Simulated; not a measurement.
# SnB2O6MgGa, r2SCAN: a self-consistent calculation at fixed positions

Program: an electronic-structure code (development build), plane waves with its own PAW datasets. The cell is a crystal's, with a point defect. It was generated, and needn't be a real material.

## Input

Lengths are in Å, energies in eV and positions fractional. Keys for the starting density, mixing and convergence are left out.

```yaml
crystal:
  lattice:
    - [2.476852, 4.293653, -0.000745]
    - [-2.477617, 4.294094, 0.000133]
    - [-2.47829, 1.431135, 5.241349]
  atoms:
    - { symbol: Sn, position: [0.501096, 0.969176, 0.508474] }
    - { symbol: B, position: [0.270403, 0.459282, 0.823612] }
    - { symbol: B, position: [0.730843, 0.5499, 0.170601] }
    - { symbol: O, position: [0.504388, 0.245667, 0.733284] }
    - { symbol: O, position: [0.2279, 0.800907, 0.737461] }
    - { symbol: O, position: [0.982668, 0.469475, 0.754742] }
    - { symbol: O, position: [0.472111, 0.752172, 0.27347] }
    - { symbol: O, position: [0.756692, 0.21329, 0.25542] }
    - { symbol: O, position: [0.026413, 0.498959, 0.260399] }
    - { symbol: Mg, position: [0.984634, 0.986034, 0.010543] }
    - { symbol: Ga, position: [0.219163, 0.59088, 0.433524] }
kpoints:
  mp_grid: { grid: [4, 5, 4], shift: [0.5, 0.0, 0.5] }
magnetization:
  spin_polarized: false
scf:
  occupations: { method: fermi_dirac }
  lower_state_search: "off"
hamiltonian:
  pseudopotentials: { kind: paw }
  xc: r2scan
basis:
  ecutwfc: 500
```

## Result

- Free energy: -15478.3098 eV per cell, -1407.1191 eV per atom (its zero depends on the PAW datasets)
- Energy extrapolated to zero smearing: -15478.2628 eV per cell
- Valence electrons: 79
- k-points at the start of the run: 40
- Spin: not polarised

Electrons near each atom are the smooth valence density's integral over a sphere (radii in Å: Sn 1.40, B 1.15, O 0.95, Mg 1.40, Ga 1.40). The spheres may overlap, only waves up to 11 Å⁻¹ are summed, and the values aren't ionic charges.

| Atom | Electrons |
|---|---|
| Sn 1 | 12.49 |
| B 2 | 4.73 |
| B 3 | 4.40 |
| O 4 | 5.99 |
| O 5 | 5.85 |
| O 6 | 5.84 |
| O 7 | 5.89 |
| O 8 | 5.81 |
| O 9 | 6.01 |
| Mg 10 | 9.19 |
| Ga 11 | 13.79 |

Long-wave Fourier components of the smooth valence density, as its integral over the cell times exp(-iG·r), in electrons:

| h k l | d, Å | Re | Im |
|---|---|---|---|
| 0 0 1 | 5.241 | -13.1 | -4.34 |
| 1 1 0 | 4.142 | 2.14 | 8.63 |
| 0 1 1 | 4.141 | 8.65 | -2.64 |
| 1 0 0 | 4.139 | 0.30 | -10.3 |
| 1 1 1 | 3.768 | 8.26 | -8.40 |
| 1 0 -1 | 3.767 | 9.73 | 11.5 |
| 0 1 0 | 3.767 | -1.40 | 6.76 |
| 1 1 -1 | 2.900 | 14.4 | -2.10 |
| 0 1 2 | 2.899 | 12.9 | -1.82 |
| 1 0 1 | 2.898 | 19.1 | 7.78 |
| 0 0 2 | 2.620 | -5.90 | 5.25 |
| 1 0 -2 | 2.537 | -7.16 | -5.21 |
| 1 1 2 | 2.537 | -4.19 | 6.45 |
| 0 1 -1 | 2.536 | 1.98 | -8.10 |

This state isn't known to be the ground state.
